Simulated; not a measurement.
# P2Se7VCs, a composed functional: a self-consistent calculation at fixed positions

Program: an electronic-structure code (development build), plane waves with its own PAW datasets. The cell is a known structure type with other elements put in, at an estimated volume. It was generated, and needn't be a real material.

## Input

Lengths are in Å, energies in eV and positions fractional. Keys for the starting density, mixing and convergence are left out.

```yaml
crystal:
  lattice:
    - [4.532415, 5.01543, 0.0]
    - [4.532415, -5.01543, 0.0]
    - [1.007787, 0.0, -7.019589]
  atoms:
    - { symbol: P, position: [0.9455, 0.6605, 0.5806] }
    - { symbol: P, position: [0.3395, 0.0545, 0.4194] }
    - { symbol: Se, position: [0.6826, 0.6338, 0.7743] }
    - { symbol: Se, position: [0.3662, 0.3174, 0.2257] }
    - { symbol: Se, position: [0.8561, 0.5295, 0.3352] }
    - { symbol: Se, position: [0.4705, 0.1439, 0.6648] }
    - { symbol: Se, position: [0.1842, 0.5564, 0.7199] }
    - { symbol: Se, position: [0.4436, 0.8158, 0.2801] }
    - { symbol: Se, position: [0.0068, 0.9932, 0.5] }
    - { symbol: V, position: [0.4975, 0.5025, 0.5] }
    - { symbol: Cs, position: [0.89532, 0.10468, 0.0] }
kpoints:
  mp_grid: { grid: [3, 3, 3], shift: [0.5, 0.5, 0.0] }
magnetization:
  spin_polarized: false
scf:
  occupations: { method: fermi_dirac, width: 0.0268 }
  lower_state_search: "off"
hamiltonian:
  pseudopotentials: { kind: paw }
  xc:
    exchange: { pbe: { weight: 1.0, kappa: 1.178, mu: 0.1052 } }
    correlation: lyp
basis:
  ecutwfc: 420
```

## Result

- Free energy: -47762.8382 eV per cell, -4342.0762 eV per atom (its zero depends on the PAW datasets)
- Energy extrapolated to zero smearing: -47762.8233 eV per cell
- Valence electrons: 144
- k-points at the start of the run: 10
- Spin: not polarised

Electrons near each atom are the smooth valence density's integral over a sphere (radii in Å: P 1.39, Se 1.40, V 1.40, Cs 1.40). The spheres may overlap, only waves up to 11 Å⁻¹ are summed, and the values aren't ionic charges.

| Atom | Electrons |
|---|---|
| P 1 | 5.39 |
| P 2 | 5.39 |
| Se 3 | 15.16 |
| Se 4 | 15.16 |
| Se 5 | 15.16 |
| Se 6 | 15.16 |
| Se 7 | 15.20 |
| Se 8 | 15.20 |
| Se 9 | 15.18 |
| V 10 | 12.08 |
| Cs 11 | 6.69 |

Long-wave Fourier components of the smooth valence density, as its integral over the cell times exp(-iG·r), in electrons:

| h k l | d, Å | Re | Im |
|---|---|---|---|
| 0 0 1 | 7.020 | -42.6 | 0.00 |
| 0 1 0 | 6.688 | -18.9 | 5.84 |
| 1 0 0 | 6.688 | -18.9 | -5.84 |
| 0 1 1 | 5.120 | -3.01 | -10.3 |
| 1 0 1 | 5.120 | -3.01 | 10.3 |
| 1 -1 0 | 5.015 | 18.7 | -14.5 |
| 0 1 -1 | 4.604 | 6.98 | 0.04 |
| 1 0 -1 | 4.604 | 6.98 | -0.04 |
| 1 1 0 | 4.486 | -8.30 | 0.00 |
| 1 -1 1 | 4.081 | -7.36 | 16.9 |
| 1 -1 -1 | 4.081 | -7.36 | 16.9 |
| 1 1 1 | 4.051 | -23.6 | 0.00 |
| 1 1 -1 | 3.558 | 10.5 | 0.00 |
| 0 0 2 | 3.510 | -29.2 | 0.00 |

This state isn't known to be the ground state.
